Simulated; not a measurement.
# Y2S6Ag2Rb2, LDA: a self-consistent calculation at fixed positions

Program: an electronic-structure code (development build), plane waves with its own PAW datasets. The cell is a known structure type with other elements put in, then strained and with its atoms displaced. It was generated, and needn't be a real material.

## Input

Lengths are in Å, energies in eV and positions fractional. Keys for the starting density, mixing and convergence are left out.

```yaml
crystal:
  lattice:
    - [4.069118, -0.012553, 0.079442]
    - [2.055332, -6.863225, 0.066812]
    - [-0.199327, 0.041075, -10.193074]
  atoms:
    - { symbol: "Y", position: [0.001093, 0.979569, 0.992421] }
    - { symbol: "Y", position: [0.030733, 0.001612, 0.50044] }
    - { symbol: S, position: [0.630692, 0.725438, 0.934926] }
    - { symbol: S, position: [0.351307, 0.260627, 0.446824] }
    - { symbol: S, position: [0.36937, 0.25764, 0.037585] }
    - { symbol: S, position: [0.589139, 0.746755, 0.547999] }
    - { symbol: Ag, position: [0.552493, 0.918568, 0.74649] }
    - { symbol: Ag, position: [0.505966, 0.115642, 0.257916] }
    - { symbol: S, position: [0.107396, 0.852914, 0.280319] }
    - { symbol: S, position: [0.874005, 0.2004, 0.767779] }
    - { symbol: Rb, position: [0.194723, 0.517179, 0.762971] }
    - { symbol: Rb, position: [0.757991, 0.488287, 0.240692] }
kpoints:
  mp_grid: { grid: [5, 3, 2], shift: [0.5, 0.0, 0.5] }
magnetization:
  spin_polarized: false
scf:
  occupations: { method: fermi_dirac }
  lower_state_search: "off"
hamiltonian:
  pseudopotentials: { kind: paw }
  xc: lda
basis:
  ecutwfc: 420
```

## Result

- Free energy: -33978.8698 eV per cell, -2831.5725 eV per atom (its zero depends on the PAW datasets)
- Energy extrapolated to zero smearing: -33978.7207 eV per cell
- Valence electrons: 114
- k-points at the start of the run: 15
- Spin: not polarised

Electrons near each atom are the smooth valence density's integral over a sphere (radii in Å: Y 1.40, S 1.32, Ag 1.40, Rb 1.40). The spheres may overlap, only waves up to 11 Å⁻¹ are summed, and the values aren't ionic charges.

| Atom | Electrons |
|---|---|
| Y 1 | 8.83 |
| Y 2 | 9.04 |
| S 3 | 5.39 |
| S 4 | 5.43 |
| S 5 | 5.25 |
| S 6 | 5.36 |
| Ag 7 | 18.25 |
| Ag 8 | 18.30 |
| S 9 | 5.30 |
| S 10 | 5.19 |
| Rb 11 | 7.54 |
| Rb 12 | 7.49 |

Long-wave Fourier components of the smooth valence density, as its integral over the cell times exp(-iG·r), in electrons:

| h k l | d, Å | Re | Im |
|---|---|---|---|
| 0 0 1 | 10.187 | -0.68 | 1.35 |
| 0 1 0 | 6.857 | 34.6 | -2.56 |
| 0 1 -1 | 5.709 | 15.4 | -1.03 |
| 0 1 1 | 5.668 | -21.2 | 0.91 |
| 0 0 2 | 5.093 | -23.4 | 6.20 |
| 0 1 -2 | 4.104 | -4.03 | 1.62 |
| 0 1 2 | 4.074 | -2.55 | 4.89 |
| 1 1 0 | 3.905 | -15.7 | 4.95 |
| 1 0 0 | 3.893 | -18.1 | 3.58 |
| 1 1 -1 | 3.696 | -7.63 | 7.01 |
| 1 0 -1 | 3.680 | 3.01 | 0.79 |
| 1 1 1 | 3.599 | 8.16 | -2.88 |
| 1 0 1 | 3.594 | -0.48 | 4.13 |
| 0 2 0 | 3.428 | 13.9 | 0.03 |

This state isn't known to be the ground state.
